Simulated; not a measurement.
# F6CdNi, a composed functional: a self-consistent calculation at fixed positions

Program: an electronic-structure code (development build), plane waves with its own PAW datasets. The cell is a known structure type with other elements put in, then strained and with its atoms displaced. It was generated, and needn't be a real material.

## Input

Lengths are in Å, energies in eV and positions fractional. Keys for the starting density, mixing and convergence are left out.

```yaml
crystal:
  lattice:
    - [5.070156, -0.028699, -0.018412]
    - [-2.559933, 4.486606, -0.001581]
    - [-2.560748, 1.49334, 4.780714]
  atoms:
    - { symbol: F, position: [0.266419, 0.066243, 0.793805] }
    - { symbol: F, position: [0.921006, 0.445184, 0.7261] }
    - { symbol: F, position: [0.629912, 0.767106, 0.70125] }
    - { symbol: F, position: [0.7642, 0.923933, 0.25125] }
    - { symbol: F, position: [0.130676, 0.602608, 0.307303] }
    - { symbol: F, position: [0.414875, 0.268197, 0.265583] }
    - { symbol: Cd, position: [0.458076, 0.528921, 0.436643] }
    - { symbol: Ni, position: [0.946508, 0.98827, 0.95577] }
kpoints:
  mp_grid: { grid: [4, 4, 4], shift: [0.5, 0.0, 0.0] }
magnetization:
  spin_polarized: false
scf:
  occupations: { method: cold, width: 0.0201 }
  lower_state_search: "off"
hamiltonian:
  pseudopotentials: { kind: paw }
  xc: { exchange: pbe, correlation: pbe }
basis:
  ecutwfc: 420
```

## Result

- Free energy: -18934.9962 eV per cell, -2366.8745 eV per atom (its zero depends on the PAW datasets)
- Energy extrapolated to zero smearing: -18934.9962 eV per cell
- Valence electrons: 80
- k-points at the start of the run: 32
- Spin: not polarised

Electrons near each atom are the smooth valence density's integral over a sphere (radii in Å: F 0.96, Cd 1.40, Ni 1.38). The spheres may overlap, only waves up to 11 Å⁻¹ are summed, and the values aren't ionic charges.

| Atom | Electrons |
|---|---|
| F 1 | 6.58 |
| F 2 | 6.55 |
| F 3 | 6.69 |
| F 4 | 6.65 |
| F 5 | 6.90 |
| F 6 | 6.68 |
| Cd 7 | 20.18 |
| Ni 8 | 17.20 |

Long-wave Fourier components of the smooth valence density, as its integral over the cell times exp(-iG·r), in electrons:

| h k l | d, Å | Re | Im |
|---|---|---|---|
| 0 0 1 | 4.775 | -4.35 | -2.29 |
| 0 1 0 | 4.275 | -0.20 | 5.90 |
| 1 -1 -1 | 4.239 | -2.26 | -2.05 |
| 1 0 0 | 4.186 | -1.05 | 0.62 |
| 0 1 1 | 3.785 | 31.0 | 5.51 |
| 1 -1 0 | 3.762 | 28.3 | 9.48 |
| 1 0 -1 | 3.757 | 31.0 | -4.24 |
| 0 1 -1 | 2.802 | 27.6 | -12.2 |
| 1 -1 -2 | 2.791 | 18.1 | -5.12 |
| 1 0 1 | 2.763 | 17.7 | 15.1 |
| 1 -2 -1 | 2.583 | 5.87 | 0.59 |
| 1 1 0 | 2.557 | 9.16 | 8.96 |
| 2 -1 -1 | 2.535 | 12.2 | 8.25 |
| 1 0 -2 | 2.409 | -5.62 | 0.67 |

This state isn't known to be the ground state.
